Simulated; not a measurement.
# NiO3La, a composed functional: a self-consistent calculation at fixed positions

Program: an electronic-structure code (development build), plane waves with its own PAW datasets. The cell is a known structure type with other elements put in, at an estimated volume. It was generated, and needn't be a real material.

## Input

Lengths are in Å, energies in eV and positions fractional. Keys for the starting density, mixing and convergence are left out.

```yaml
crystal:
  lattice:
    - [3.857019, 0.0, 0.0]
    - [0.0, 3.857019, 0.0]
    - [0.0, 0.0, 3.857019]
  atoms:
    - { symbol: Ni, position: [0.5, 0.5, 0.5] }
    - { symbol: O, position: [0.5, 0.5, 0.0] }
    - { symbol: O, position: [0.0, 0.5, 0.5] }
    - { symbol: O, position: [0.5, 0.0, 0.5] }
    - { symbol: La, position: [0.0, 0.0, 0.0] }
kpoints:
  mp_grid: { grid: [3, 3, 3], shift: [0, 0, 0] }
magnetization:
  spin_polarized: false
scf:
  occupations: { method: fermi_dirac, width: 0.0208 }
hamiltonian:
  pseudopotentials: { kind: paw }
  xc:
    exchange: hjs_pbesol
    correlation: pbesol
    exx: { coeff: 0.238, omega: 0.268 }
basis:
  ecutwfc: 420
```

## Result

The hybrid ran on the mesh above. Its free energy and density were then corrected to a 5×5×5 mesh, by adding the change that a PBEsol run showed between the two meshes.

- Free energy: -13691.7852 eV per cell, -2738.3570 eV per atom (its zero depends on the PAW datasets)
- Valence electrons: 47
- k-points at the start of the run: 4
- Spin: not polarised

Electrons near each atom are the smooth valence density's integral over a sphere (radii in Å: Ni 1.38, O 0.95, La 1.40). The spheres may overlap, only waves up to 11 Å⁻¹ are summed, and the values aren't ionic charges.

| Atom | Electrons |
|---|---|
| Ni 1 | 18.65 |
| O 2 | 5.69 |
| O 3 | 5.69 |
| O 4 | 5.69 |
| La 5 | 7.96 |

Long-wave Fourier components of the smooth valence density, as its integral over the cell times exp(-iG·r), in electrons:

| h k l | d, Å | Re | Im |
|---|---|---|---|
| 0 0 1 | 3.857 | -14.3 | 0.00 |
| 0 1 0 | 3.857 | -14.3 | 0.00 |
| 1 0 0 | 3.857 | -14.3 | 0.00 |
| 0 1 1 | 2.727 | 11.9 | 0.00 |
| 0 1 -1 | 2.727 | 11.9 | 0.00 |
| 1 0 1 | 2.727 | 11.9 | 0.00 |
| 1 0 -1 | 2.727 | 11.9 | 0.00 |
| 1 1 0 | 2.727 | 11.9 | 0.00 |
| 1 -1 0 | 2.727 | 11.9 | 0.00 |
| 1 1 1 | 2.227 | 1.08 | 0.00 |
| 1 1 -1 | 2.227 | 1.08 | 0.00 |
| 1 -1 1 | 2.227 | 1.08 | 0.00 |
| 1 -1 -1 | 2.227 | 1.08 | 0.00 |
| 0 0 2 | 1.929 | 19.8 | 0.00 |

This state isn't known to be the ground state.
